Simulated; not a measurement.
# ScI4, PBE: a self-consistent calculation at fixed positions

Program: an electronic-structure code (development build), plane waves with its own PAW datasets. The system is an isolated atom, molecule or cluster in a periodic box.

## Input

Lengths are in Å, energies in eV and positions fractional. Keys for the starting density, mixing and convergence are left out.

```yaml
crystal:
  lattice:
    - [13.504231, 0.0, 0.0]
    - [0.0, 13.504231, 0.0]
    - [0.0, 0.0, 13.504231]
  atoms:
    - { symbol: Sc, position: [0.5, 0.5, 0.5] }
    - { symbol: I, position: [0.624832483, 0.624832483, 0.624832483] }
    - { symbol: I, position: [0.624832483, 0.375167517, 0.375167517] }
    - { symbol: I, position: [0.375167517, 0.624832483, 0.375167517] }
    - { symbol: I, position: [0.375167517, 0.375167517, 0.624832483] }
kpoints:
  mp_grid: { grid: [1, 1, 1], shift: [0.0, 0.0, 0.0] }
magnetization:
  spin_polarized: false
scf:
  occupations: { method: gaussian, width: 0.0512 }
  lower_state_search: "off"
hamiltonian:
  pseudopotentials: { kind: paw }
  xc: pbe
basis:
  ecutwfc: 420
```

## Result

- Free energy: -32190.4539 eV per cell, -6438.0908 eV per atom (its zero depends on the PAW datasets)
- Energy extrapolated to zero smearing: -32190.4268 eV per cell
- Valence electrons: 79
- k-points at the start of the run: 1
- Spin: not polarised

Electrons near each atom are the smooth valence density's integral over a sphere (radii in Å: Sc 1.40, I 1.40). The spheres may overlap, only waves up to 11 Å⁻¹ are summed, and the values aren't ionic charges.

| Atom | Electrons |
|---|---|
| Sc 1 | 9.24 |
| I 2 | 15.02 |
| I 3 | 15.02 |
| I 4 | 15.02 |
| I 5 | 15.02 |

Long-wave Fourier components of the smooth valence density, as its integral over the cell times exp(-iG·r), in electrons:

| h k l | d, Å | Re | Im |
|---|---|---|---|
| 0 0 1 | 13.504 | -57.2 | 0.00 |
| 0 1 0 | 13.504 | -57.2 | 0.00 |
| 1 0 0 | 13.504 | -57.2 | 0.00 |
| 0 1 1 | 9.549 | 42.1 | 0.00 |
| 0 1 -1 | 9.549 | 42.1 | 0.00 |
| 1 0 1 | 9.549 | 42.1 | 0.00 |
| 1 0 -1 | 9.549 | 42.1 | 0.00 |
| 1 1 0 | 9.549 | 42.1 | 0.00 |
| 1 -1 0 | 9.549 | 42.1 | 0.00 |
| 1 1 1 | 7.797 | -31.7 | -21.9 |
| 1 1 -1 | 7.797 | -31.7 | 21.9 |
| 1 -1 1 | 7.797 | -31.7 | 21.9 |
| 1 -1 -1 | 7.797 | -31.7 | -21.9 |
| 0 0 2 | 6.752 | 9.54 | 0.00 |

This state isn't known to be the ground state.
